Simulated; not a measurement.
# Li2CaF8Hf, PBEsol with spin-orbit coupling: a self-consistent calculation at fixed positions

Program: an electronic-structure code (development build), plane waves with its own PAW datasets. The cell is strained, with displaced atoms. It was generated, and needn't be a real material.

## Input

Lengths are in Å, energies in eV and positions fractional. Keys for the starting density, mixing and convergence are left out.

```yaml
crystal:
  lattice:
    - [-0.022004, 5.256645, -0.013485]
    - [5.393467, -0.022004, 0.156951]
    - [2.523982, 2.631217, -5.224569]
  atoms:
    - { symbol: Li, position: [0.497487, 0.472783, 0.00756] }
    - { symbol: Ca, position: [0.004651, 0.025833, 0.995154] }
    - { symbol: F, position: [0.586404, 0.718246, 0.178757] }
    - { symbol: F, position: [0.3156, 0.753893, 0.782613] }
    - { symbol: F, position: [0.300868, 0.133679, 0.159083] }
    - { symbol: F, position: [0.868206, 0.475304, 0.786512] }
    - { symbol: F, position: [0.977209, 0.61138, 0.371108] }
    - { symbol: F, position: [0.370948, 0.337837, 0.641678] }
    - { symbol: F, position: [0.607251, 0.058598, 0.371147] }
    - { symbol: F, position: [0.98572, 0.004079, 0.66273] }
    - { symbol: Hf, position: [0.254515, 0.741459, 0.500373] }
    - { symbol: Li, position: [0.753552, 0.243444, 0.497014] }
kpoints:
  mp_grid: { grid: [4, 4, 4], shift: [0.0, 0.5, 0.5] }
magnetization:
  noncollinear: true
  spin_orbit: true
scf:
  occupations: { method: fermi_dirac }
hamiltonian:
  pseudopotentials: { kind: paw_fr }
  xc: pbesol
basis:
  ecutwfc: 420
```

## Result

- Free energy: -24238.8275 eV per cell, -2019.9023 eV per atom (its zero depends on the PAW datasets)
- Energy extrapolated to zero smearing: -24238.8275 eV per cell
- Valence electrons: 98
- k-points at the start of the run: 32
- Spin: spinor wavefunctions, with every site's spin moment under 0.01 μB

Electrons near each atom are the smooth valence density's integral over a sphere (radii in Å: Li 1.40, Ca 1.40, F 0.96, Hf 1.40). The spheres may overlap, only waves up to 11 Å⁻¹ are summed, and the values aren't ionic charges.

| Atom | Electrons |
|---|---|
| Li 1 | 3.50 |
| Ca 2 | 8.49 |
| F 3 | 6.72 |
| F 4 | 6.76 |
| F 5 | 6.71 |
| F 6 | 6.73 |
| F 7 | 6.71 |
| F 8 | 6.71 |
| F 9 | 6.73 |
| F 10 | 6.72 |
| Hf 11 | 24.04 |
| Li 12 | 3.39 |

Long-wave Fourier components of the smooth valence density, as its integral over the cell times exp(-iG·r), in electrons:

| h k l | d, Å | Re | Im |
|---|---|---|---|
| 0 0 1 | 5.289 | -21.6 | 2.73 |
| 0 1 0 | 4.920 | 5.16 | 20.7 |
| 1 0 1 | 4.716 | 7.05 | 25.8 |
| 1 0 0 | 4.698 | 2.17 | -22.3 |
| 0 1 1 | 4.688 | 6.50 | -23.1 |
| 1 -1 0 | 3.777 | -13.9 | -3.32 |
| 1 1 1 | 3.747 | -11.5 | 2.08 |
| 1 -1 1 | 3.142 | 27.7 | 0.39 |
| 1 1 0 | 3.114 | 18.5 | -1.19 |
| 0 1 -1 | 3.034 | 1.53 | -8.37 |
| 1 -1 -1 | 3.010 | 28.0 | -0.80 |
| 1 1 2 | 3.004 | 20.8 | 4.35 |
| 1 0 2 | 2.935 | -6.28 | -7.14 |
| 1 0 -1 | 2.922 | -4.56 | 4.34 |

This state isn't known to be the ground state.
